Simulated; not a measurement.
# Co2TbPb2, PBE: a self-consistent calculation at fixed positions

Program: an electronic-structure code (development build), plane waves with its own PAW datasets. The cell is a known structure type with other elements put in, then strained and with its atoms displaced. It was generated, and needn't be a real material.

## Input

Lengths are in Å, energies in eV and positions fractional. Keys for the starting density, mixing and convergence are left out.

```yaml
crystal:
  lattice:
    - [0.115209, 4.273166, 0.001129]
    - [4.482788, 0.115209, -0.045004]
    - [2.358584, 2.192692, -5.862323]
  atoms:
    - { symbol: Co, position: [0.737346, 0.250118, 0.508773] }
    - { symbol: Co, position: [0.24981, 0.731816, 0.499343] }
    - { symbol: Tb, position: [0.987979, 0.998643, 0.995472] }
    - { symbol: Pb, position: [0.372626, 0.364019, 0.255102] }
    - { symbol: Pb, position: [0.618684, 0.614655, 0.749875] }
kpoints:
  mp_grid: { grid: [5, 4, 3], shift: [0.5, 0.0, 0.0] }
magnetization:
  spin_polarized: false
scf:
  occupations: { method: fermi_dirac }
  lower_state_search: "off"
hamiltonian:
  pseudopotentials: { kind: paw }
  xc: pbe
basis:
  ecutwfc: 420
```

## Result

- Free energy: -44003.0856 eV per cell, -8800.6171 eV per atom (its zero depends on the PAW datasets)
- Energy extrapolated to zero smearing: -44002.5854 eV per cell
- Valence electrons: 81
- k-points at the start of the run: 31
- Spin: not polarised

Electrons near each atom are the smooth valence density's integral over a sphere (radii in Å: Co 1.39, Tb 1.40, Pb 1.40). The spheres may overlap, only waves up to 11 Å⁻¹ are summed, and the values aren't ionic charges.

| Atom | Electrons |
|---|---|
| Co 1 | 16.51 |
| Co 2 | 16.51 |
| Tb 3 | 16.77 |
| Pb 4 | 12.29 |
| Pb 5 | 12.30 |

Long-wave Fourier components of the smooth valence density, as its integral over the cell times exp(-iG·r), in electrons:

| h k l | d, Å | Re | Im |
|---|---|---|---|
| 0 0 1 | 5.840 | -15.4 | 1.27 |
| 0 1 1 | 4.209 | 3.02 | -0.11 |
| 0 1 0 | 4.153 | -1.29 | -0.91 |
| 1 0 0 | 4.011 | -0.94 | 0.64 |
| 1 0 1 | 4.008 | 0.98 | 1.31 |
| 1 1 1 | 3.174 | 1.99 | 0.76 |
| 1 -1 0 | 3.011 | 1.49 | 0.60 |
| 0 1 2 | 2.968 | 19.3 | 1.12 |
| 0 0 2 | 2.920 | 21.5 | -0.16 |
| 0 1 -1 | 2.909 | 22.4 | 0.68 |
| 1 0 -1 | 2.878 | 23.1 | 1.08 |
| 1 0 2 | 2.875 | 22.1 | 1.45 |
| 1 1 2 | 2.805 | 34.6 | 2.63 |
| 1 1 0 | 2.773 | 35.1 | 3.28 |

This state isn't known to be the ground state.
